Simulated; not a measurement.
# Co2S8In4, PBEsol: a self-consistent calculation at fixed positions

Program: an electronic-structure code (development build), plane waves with its own PAW datasets. The cell is a known structure type with other elements put in, then strained and with its atoms displaced. It was generated, and needn't be a real material.

## Input

Lengths are in Å, energies in eV and positions fractional. Keys for the starting density, mixing and convergence are left out.

```yaml
crystal:
  lattice:
    - [-0.031979, 5.487931, 5.342405]
    - [5.357685, -0.039684, 5.350109]
    - [5.367067, 5.505018, -0.049067]
  atoms:
    - { symbol: Co, position: [0.98864, 0.005787, 0.014368] }
    - { symbol: Co, position: [0.251651, 0.251677, 0.240259] }
    - { symbol: S, position: [0.38587, 0.403935, 0.374833] }
    - { symbol: S, position: [0.414302, 0.87273, 0.836919] }
    - { symbol: S, position: [0.394563, 0.383796, 0.80724] }
    - { symbol: S, position: [0.858693, 0.356657, 0.895133] }
    - { symbol: S, position: [0.883867, 0.327228, 0.401554] }
    - { symbol: S, position: [0.876906, 0.890536, 0.888844] }
    - { symbol: S, position: [0.399232, 0.892781, 0.370845] }
    - { symbol: S, position: [0.877047, 0.856104, 0.372806] }
    - { symbol: In, position: [0.615474, 0.637415, 0.590181] }
    - { symbol: In, position: [0.075291, 0.651935, 0.643432] }
    - { symbol: In, position: [0.609266, 0.634935, 0.16027] }
    - { symbol: In, position: [0.606696, 0.123624, 0.661347] }
kpoints:
  mp_grid: { grid: [3, 3, 3], shift: [0.5, 0.5, 0.0] }
magnetization:
  spin_polarized: false
scf:
  occupations: { method: fermi_dirac, width: 0.02 }
  lower_state_search: "off"
hamiltonian:
  pseudopotentials: { kind: paw }
  xc: pbesol
basis:
  ecutwfc: 420
```

## Result

- Free energy: -39368.2010 eV per cell, -2812.0144 eV per atom (its zero depends on the PAW datasets)
- Energy extrapolated to zero smearing: -39368.1884 eV per cell
- Valence electrons: 134
- k-points at the start of the run: 14
- Spin: not polarised

Electrons near each atom are the smooth valence density's integral over a sphere (radii in Å: Co 1.39, S 1.32, In 1.40). The spheres may overlap, only waves up to 11 Å⁻¹ are summed, and the values aren't ionic charges.

| Atom | Electrons |
|---|---|
| Co 1 | 16.61 |
| Co 2 | 16.23 |
| S 3 | 5.22 |
| S 4 | 5.26 |
| S 5 | 5.41 |
| S 6 | 5.19 |
| S 7 | 5.22 |
| S 8 | 5.27 |
| S 9 | 5.36 |
| S 10 | 5.27 |
| In 11 | 11.49 |
| In 12 | 11.32 |
| In 13 | 11.39 |
| In 14 | 11.64 |

Long-wave Fourier components of the smooth valence density, as its integral over the cell times exp(-iG·r), in electrons:

| h k l | d, Å | Re | Im |
|---|---|---|---|
| 0 0 1 | 6.288 | -2.09 | -0.77 |
| 0 1 0 | 6.273 | 3.45 | 1.06 |
| 1 0 0 | 6.262 | -2.26 | 4.02 |
| 1 1 1 | 6.213 | -3.79 | 2.82 |
| 1 0 1 | 5.516 | 2.81 | -0.55 |
| 0 1 1 | 5.378 | 5.45 | -2.80 |
| 1 1 0 | 5.370 | -0.76 | 0.91 |
| 0 1 -1 | 3.868 | 27.7 | -5.84 |
| 1 -1 0 | 3.859 | 28.8 | 1.51 |
| 1 1 2 | 3.843 | 29.3 | -5.64 |
| 2 1 1 | 3.828 | 28.4 | -2.46 |
| 1 0 -1 | 3.815 | 28.8 | -0.15 |
| 1 2 1 | 3.786 | 27.6 | 1.45 |
| 1 -1 1 | 3.321 | 24.0 | -25.5 |

This state isn't known to be the ground state.
